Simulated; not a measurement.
# ScB2, a composed functional: a self-consistent calculation at fixed positions

Program: an electronic-structure code (development build), plane waves with its own PAW datasets. The cell is strained, with displaced atoms. It was generated, and needn't be a real material.

## Input

Lengths are in Å, energies in eV and positions fractional. Keys for the starting density, mixing and convergence are left out.

```yaml
crystal:
  lattice:
    - [1.566147, 2.68752, -0.005435]
    - [-1.560396, 2.6842, -0.003227]
    - [-0.002468, -0.005588, 3.503482]
  atoms:
    - { symbol: Sc, position: [0.044448, 0.00354, 0.009316] }
    - { symbol: B, position: [0.343356, 0.306343, 0.518762] }
    - { symbol: B, position: [0.652213, 0.621927, 0.511915] }
kpoints:
  mp_grid: { grid: [4, 4, 3], shift: [0, 0, 0] }
magnetization:
  spin_polarized: false
scf:
  occupations: { method: gaussian, width: 0.2884 }
hamiltonian:
  pseudopotentials: { kind: paw }
  xc:
    exchange: pbe
    correlation: pbe
    exx: { coeff: 0.361, omega: 0.235 }
basis:
  ecutwfc: 420
```

## Result

The hybrid ran on the mesh above. Its free energy and density were then corrected to a 7×7×5 mesh, by adding the change that a PBE run showed between the two meshes.

- Free energy: -2450.5845 eV per cell, -816.8615 eV per atom (its zero depends on the PAW datasets)
- Valence electrons: 17
- k-points at the start of the run: 26
- Spin: not polarised

Electrons near each atom are the smooth valence density's integral over a sphere (radii in Å: Sc 1.40, B 1.15). The spheres may overlap, only waves up to 11 Å⁻¹ are summed, and the values aren't ionic charges.

| Atom | Electrons |
|---|---|
| Sc 1 | 9.93 |
| B 2 | 3.29 |
| B 3 | 3.29 |

Long-wave Fourier components of the smooth valence density, as its integral over the cell times exp(-iG·r), in electrons:

| h k l | d, Å | Re | Im |
|---|---|---|---|
| 0 0 1 | 3.503 | 3.64 | -0.07 |
| 1 0 0 | 2.705 | 4.11 | -1.61 |
| 0 1 0 | 2.700 | 4.40 | -0.43 |
| 1 1 0 | 2.686 | 4.55 | -1.94 |
| 1 0 -1 | 2.144 | 5.07 | -0.86 |
| 0 1 -1 | 2.139 | 5.09 | 0.41 |
| 0 1 1 | 2.138 | 5.16 | -0.24 |
| 1 0 1 | 2.138 | 4.96 | -1.51 |
| 1 1 -1 | 2.135 | 4.77 | -0.86 |
| 1 1 1 | 2.128 | 4.57 | -1.46 |
| 0 0 2 | 1.752 | 3.71 | -0.48 |
| 1 -1 0 | 1.563 | 2.65 | -0.69 |
| 2 1 0 | 1.555 | 2.21 | -1.39 |
| 1 2 0 | 1.552 | 2.47 | -0.79 |

This state isn't known to be the ground state.
